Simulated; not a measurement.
# ReF6Rb2, PBE: a self-consistent calculation at fixed positions

Program: an electronic-structure code (development build), plane waves with its own PAW datasets. The cell is strained, with displaced atoms. It was generated, and needn't be a real material.

## Input

Lengths are in Å, energies in eV and positions fractional. Keys for the starting density, mixing and convergence are left out.

```yaml
crystal:
  lattice:
    - [2.883887, 4.804157, 0.024683]
    - [-3.112957, 4.93641, 0.104589]
    - [-0.062907, 0.058757, 4.557037]
  atoms:
    - { symbol: Re, position: [0.019622, 0.001209, 0.992077] }
    - { symbol: F, position: [0.319153, 0.837351, 0.224849] }
    - { symbol: F, position: [0.83573, 0.310126, 0.210662] }
    - { symbol: F, position: [0.837782, 0.829135, 0.22926] }
    - { symbol: F, position: [0.15421, 0.157469, 0.767817] }
    - { symbol: F, position: [0.164081, 0.673766, 0.781223] }
    - { symbol: F, position: [0.679589, 0.158673, 0.768922] }
    - { symbol: Rb, position: [0.331129, 0.330676, 0.287863] }
    - { symbol: Rb, position: [0.66336, 0.667201, 0.709645] }
kpoints:
  mp_grid: { grid: [4, 4, 4], shift: [0.5, 0.0, 0.5] }
magnetization:
  spin_polarized: false
scf:
  occupations: { method: fermi_dirac }
  lower_state_search: "off"
hamiltonian:
  pseudopotentials: { kind: paw }
  xc: pbe
basis:
  ecutwfc: 420
```

## Result

- Free energy: -22256.2010 eV per cell, -2472.9112 eV per atom (its zero depends on the PAW datasets)
- Energy extrapolated to zero smearing: -22256.0177 eV per cell
- Valence electrons: 75
- k-points at the start of the run: 32
- Spin: not polarised

Electrons near each atom are the smooth valence density's integral over a sphere (radii in Å: Re 1.40, F 0.96, Rb 1.40). The spheres may overlap, only waves up to 11 Å⁻¹ are summed, and the values aren't ionic charges.

| Atom | Electrons |
|---|---|
| Re 1 | 14.92 |
| F 2 | 6.81 |
| F 3 | 6.76 |
| F 4 | 6.73 |
| F 5 | 6.89 |
| F 6 | 6.74 |
| F 7 | 6.74 |
| Rb 8 | 7.49 |
| Rb 9 | 7.50 |

Long-wave Fourier components of the smooth valence density, as its integral over the cell times exp(-iG·r), in electrons:

| h k l | d, Å | Re | Im |
|---|---|---|---|
| 0 1 0 | 5.207 | 13.4 | 0.02 |
| 1 0 0 | 5.002 | 13.1 | -1.25 |
| 1 1 0 | 4.865 | 13.5 | -1.39 |
| 0 0 1 | 4.555 | 14.1 | 0.60 |
| 0 1 1 | 3.492 | 11.9 | 0.27 |
| 1 0 -1 | 3.383 | 10.5 | -1.49 |
| 0 1 -1 | 3.368 | 9.47 | -0.51 |
| 1 1 1 | 3.368 | 11.1 | -0.54 |
| 1 0 1 | 3.353 | 12.4 | -0.51 |
| 1 1 -1 | 3.284 | 12.3 | -2.17 |
| 1 -1 0 | 2.995 | 5.57 | -0.40 |
| 1 2 0 | 2.908 | 5.33 | -2.79 |
| 2 1 0 | 2.800 | 4.53 | -2.23 |
| 0 2 0 | 2.603 | -12.2 | -1.34 |

This state isn't known to be the ground state.
